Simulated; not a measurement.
# B2Ni3Er, PBE: a self-consistent calculation at fixed positions

Program: an electronic-structure code (development build), plane waves with its own PAW datasets. The cell is a known structure type with other elements put in, at an estimated volume. It was generated, and needn't be a real material.

## Input

Lengths are in Å, energies in eV and positions fractional. Keys for the starting density, mixing and convergence are left out.

```yaml
crystal:
  lattice:
    - [5.311282, 0.0, 0.0]
    - [-2.655641, 4.599707, 0.0]
    - [0.0, 0.0, 2.983276]
  atoms:
    - { symbol: B, position: [0.3333, 0.6667, 0.0] }
    - { symbol: B, position: [0.6666, 0.3333, 0.0] }
    - { symbol: Ni, position: [0.5, 0.0, 0.5] }
    - { symbol: Ni, position: [0.5, 0.5, 0.5] }
    - { symbol: Ni, position: [0.0, 0.5, 0.5] }
    - { symbol: Er, position: [0.0, 0.0, 0.0] }
kpoints:
  mp_grid: { grid: [4, 4, 6], shift: [0.0, 0.0, 0.0] }
magnetization:
  spin_polarized: false
scf:
  occupations: { method: fermi_dirac }
  lower_state_search: "off"
hamiltonian:
  pseudopotentials: { kind: paw }
  xc: pbe
basis:
  ecutwfc: 420
```

## Result

- Free energy: -29919.2207 eV per cell, -4986.5368 eV per atom (its zero depends on the PAW datasets)
- Energy extrapolated to zero smearing: -29918.9069 eV per cell
- Valence electrons: 82
- k-points at the start of the run: 28
- Spin: not polarised

Electrons near each atom are the smooth valence density's integral over a sphere (radii in Å: B 1.15, Ni 1.38, Er 1.40). The spheres may overlap, only waves up to 11 Å⁻¹ are summed, and the values aren't ionic charges.

| Atom | Electrons |
|---|---|
| B 1 | 2.78 |
| B 2 | 2.78 |
| Ni 3 | 17.98 |
| Ni 4 | 17.98 |
| Ni 5 | 17.98 |
| Er 6 | 20.11 |

Long-wave Fourier components of the smooth valence density, as its integral over the cell times exp(-iG·r), in electrons:

| h k l | d, Å | Re | Im |
|---|---|---|---|
| 0 0 1 | 2.983 | -23.5 | 0.00 |
| 1 1 0 | 2.656 | 2.64 | 0.00 |
| 1 -2 0 | 2.656 | 2.64 | 0.00 |
| 2 -1 0 | 2.656 | 2.64 | 0.00 |
| 0 1 1 | 2.503 | 24.1 | 0.00 |
| 0 1 -1 | 2.503 | 24.1 | 0.00 |
| 1 0 1 | 2.503 | 24.1 | 0.00 |
| 1 0 -1 | 2.503 | 24.1 | 0.00 |
| 1 -1 1 | 2.503 | 24.1 | 0.00 |
| 1 -1 -1 | 2.503 | 24.1 | 0.00 |
| 0 2 0 | 2.300 | 45.9 | 0.00 |
| 2 0 0 | 2.300 | 45.9 | 0.00 |
| 2 -2 0 | 2.300 | 45.9 | 0.00 |
| 1 1 1 | 1.984 | 21.4 | 0.00 |

This state isn't known to be the ground state.
